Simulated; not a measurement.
# F12Na2Tl2RhCrK2, r2SCAN: a self-consistent calculation at fixed positions

Program: an electronic-structure code (development build), plane waves with its own PAW datasets. The cell is a stack of two films. It was generated, and needn't be a real material.

## Input

Lengths are in Å, energies in eV and positions fractional. Keys for the starting density, mixing and convergence are left out.

```yaml
crystal:
  lattice:
    - [5.902463, -0.144942, 0.053609]
    - [3.076755, -5.021943, 0.016267]
    - [0.09252, 0.021, 10.492366]
  atoms:
    - { symbol: F, position: [0.037901, 0.205274, 0.324207], spin: 0.6 }
    - { symbol: F, position: [0.824649, 0.576633, 0.056591], spin: 0.6 }
    - { symbol: F, position: [0.335764, 0.609842, 0.063903], spin: 0.6 }
    - { symbol: F, position: [0.545964, 0.218454, 0.334234], spin: 0.6 }
    - { symbol: F, position: [0.345675, 0.064673, 0.063846], spin: 0.6 }
    - { symbol: F, position: [0.931244, 0.811306, 0.3451], spin: 0.6 }
    - { symbol: Na, position: [0.191546, 0.435067, 0.171649], spin: 0.6 }
    - { symbol: Tl, position: [0.88992, 0.054802, 0.036852], spin: 0.6 }
    - { symbol: Tl, position: [0.515703, 0.720475, 0.328368], spin: 0.6 }
    - { symbol: Rh, position: [0.818571, 0.071511, 0.422516], spin: 0.75 }
    - { symbol: Cr, position: [0.407939, 0.810785, 0.705277], spin: 5.0 }
    - { symbol: F, position: [0.554107, 0.940334, 0.575849], spin: 0.6 }
    - { symbol: F, position: [0.676505, 0.68363, 0.806292], spin: 0.6 }
    - { symbol: F, position: [0.234602, 0.637412, 0.778321], spin: 0.6 }
    - { symbol: F, position: [0.09946, 0.943798, 0.594631], spin: 0.6 }
    - { symbol: F, position: [0.221712, 0.087747, 0.769872], spin: 0.6 }
    - { symbol: F, position: [0.553941, 0.477972, 0.566186], spin: 0.6 }
    - { symbol: K, position: [0.716524, 0.161216, 0.80323], spin: 0.6 }
    - { symbol: K, position: [0.097162, 0.484142, 0.569239], spin: 0.6 }
    - { symbol: Na, position: [0.053521, 0.490335, 0.907845], spin: 0.6 }
kpoints:
  mp_grid: { grid: [4, 4, 2], shift: [0.5, 0.5, 0.0] }
magnetization:
  spin_polarized: true
scf:
  occupations: { method: fermi_dirac }
  lower_state_search: "off"
hamiltonian:
  pseudopotentials: { kind: paw }
  xc: r2scan
basis:
  ecutwfc: 500
```

## Result

- Free energy: -48498.8696 eV per cell, -2424.9435 eV per atom (its zero depends on the PAW datasets)
- Valence electrons: 177
- Spin: collinear
- Total spin moment of the cell: about 4.6 μB

Electrons near each atom are the smooth valence density's integral over a sphere (radii in Å: F 0.96, Na 1.40, Tl 1.40, Rh 1.40, Cr 1.40, K 1.40). The spheres may overlap, only waves up to 11 Å⁻¹ are summed, and the values aren't ionic charges. The spin moments are the program's own, from other spheres that don't overlap.

| Atom | Electrons | Spin moment, μB |
|---|---|---|
| F 1 | 6.69 | 0.12 |
| F 2 | 6.71 | 0.00 |
| F 3 | 6.69 | 0.00 |
| F 4 | 6.95 | 0.09 |
| F 5 | 6.66 | 0.00 |
| F 6 | 7.19 | 0.09 |
| Na 7 | 8.62 | 0.00 |
| Tl 8 | 11.16 | 0.00 |
| Tl 9 | 11.12 | 0.00 |
| Rh 10 | 18.37 | 0.68 |
| Cr 11 | 15.85 | 1.87 |
| F 12 | 6.73 | 0.03 |
| F 13 | 6.82 | 0.05 |
| F 14 | 6.76 | 0.02 |
| F 15 | 6.76 | 0.02 |
| F 16 | 6.99 | 0.07 |
| F 17 | 6.71 | 0.00 |
| K 18 | 7.90 | 0.00 |
| K 19 | 7.83 | 0.00 |
| Na 20 | 8.71 | 0.00 |

Long-wave Fourier components of the smooth valence density, as its integral over the cell times exp(-iG·r), in electrons:

| h k l | d, Å | Re | Im |
|---|---|---|---|
| 0 0 1 | 10.491 | -10.1 | 4.53 |
| 0 0 2 | 5.245 | -2.31 | 3.62 |
| 1 1 0 | 5.179 | 9.32 | -1.73 |
| 1 0 0 | 4.957 | 1.77 | -2.20 |
| 0 1 0 | 4.945 | 11.1 | 10.3 |
| 1 1 1 | 4.669 | 1.37 | -1.65 |
| 1 1 -1 | 4.620 | -29.4 | -1.11 |
| 1 0 1 | 4.512 | 22.1 | -19.5 |
| 0 1 -1 | 4.481 | -2.11 | -1.85 |
| 0 1 1 | 4.465 | -32.9 | -2.17 |
| 1 0 -1 | 4.452 | -1.52 | -1.46 |
| 1 1 2 | 3.710 | -6.52 | 20.1 |
| 1 1 -2 | 3.661 | 13.5 | 9.78 |
| 1 0 2 | 3.635 | -10.9 | 25.2 |

This state isn't known to be the ground state.
